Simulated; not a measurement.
# Ga4ErTi2, r2SCAN: a self-consistent calculation at fixed positions

Program: an electronic-structure code (development build), plane waves with its own PAW datasets. The cell is a known structure type with other elements put in, at an estimated volume. It was generated, and needn't be a real material.

## Input

Lengths are in Å, energies in eV and positions fractional. Keys for the starting density, mixing and convergence are left out.

```yaml
crystal:
  lattice:
    - [0.0, 0.0, 5.298186]
    - [3.330967, -3.330967, 2.649093]
    - [3.330967, 3.330967, -2.649093]
  atoms:
    - { symbol: Ga, position: [0.302, 0.0, 0.604] }
    - { symbol: Ga, position: [0.302, 0.396, 0.0] }
    - { symbol: Ga, position: [0.698, 0.0, 0.396] }
    - { symbol: Ga, position: [0.698, 0.604, 0.0] }
    - { symbol: Er, position: [0.0, 0.0, 0.0] }
    - { symbol: Ti, position: [0.75, 0.5, 0.5] }
    - { symbol: Ti, position: [0.25, 0.5, 0.5] }
kpoints:
  mp_grid: { grid: [4, 4, 4], shift: [0.0, 0.5, 0.5] }
magnetization:
  spin_polarized: false
scf:
  occupations: { method: fermi_dirac, width: 0.1068 }
  lower_state_search: standard
hamiltonian:
  pseudopotentials: { kind: paw }
  xc: r2scan
basis:
  ecutwfc: 500
```

## Result

- Free energy: -32270.4410 eV per cell, -4610.0630 eV per atom (its zero depends on the PAW datasets)
- Energy extrapolated to zero smearing: -32270.1572 eV per cell
- Valence electrons: 98
- k-points at the start of the run: 32 (the crystal's symmetry wasn't imposed)
- Spin: not polarised

Electrons near each atom are the smooth valence density's integral over a sphere (radii in Å: Ga 1.40, Er 1.40, Ti 1.40). The spheres may overlap, only waves up to 11 Å⁻¹ are summed, and the values aren't ionic charges.

| Atom | Electrons |
|---|---|
| Ga 1 | 12.34 |
| Ga 2 | 12.34 |
| Ga 3 | 12.34 |
| Ga 4 | 12.34 |
| Er 5 | 20.07 |
| Ti 6 | 11.00 |
| Ti 7 | 11.00 |

Long-wave Fourier components of the smooth valence density, as its integral over the cell times exp(-iG·r), in electrons:

| h k l | d, Å | Re | Im |
|---|---|---|---|
| 0 0 1 | 4.711 | 3.40 | 0.00 |
| 0 1 0 | 4.711 | 3.41 | 0.00 |
| 1 0 0 | 4.147 | 3.75 | 0.00 |
| 1 0 -1 | 4.147 | 3.75 | 0.00 |
| 1 1 0 | 4.147 | 3.75 | 0.00 |
| 1 1 -1 | 4.147 | 3.75 | 0.00 |
| 0 1 1 | 3.331 | 0.68 | 0.00 |
| 0 1 -1 | 3.331 | 0.68 | 0.00 |
| 2 1 -1 | 2.649 | 34.5 | 0.00 |
| 1 0 1 | 2.597 | 21.5 | 0.00 |
| 1 0 -2 | 2.597 | 21.5 | 0.00 |
| 1 1 1 | 2.597 | 21.5 | 0.00 |
| 1 1 -2 | 2.597 | 21.5 | 0.00 |
| 1 2 0 | 2.597 | 21.5 | 0.00 |

This state isn't known to be the ground state.
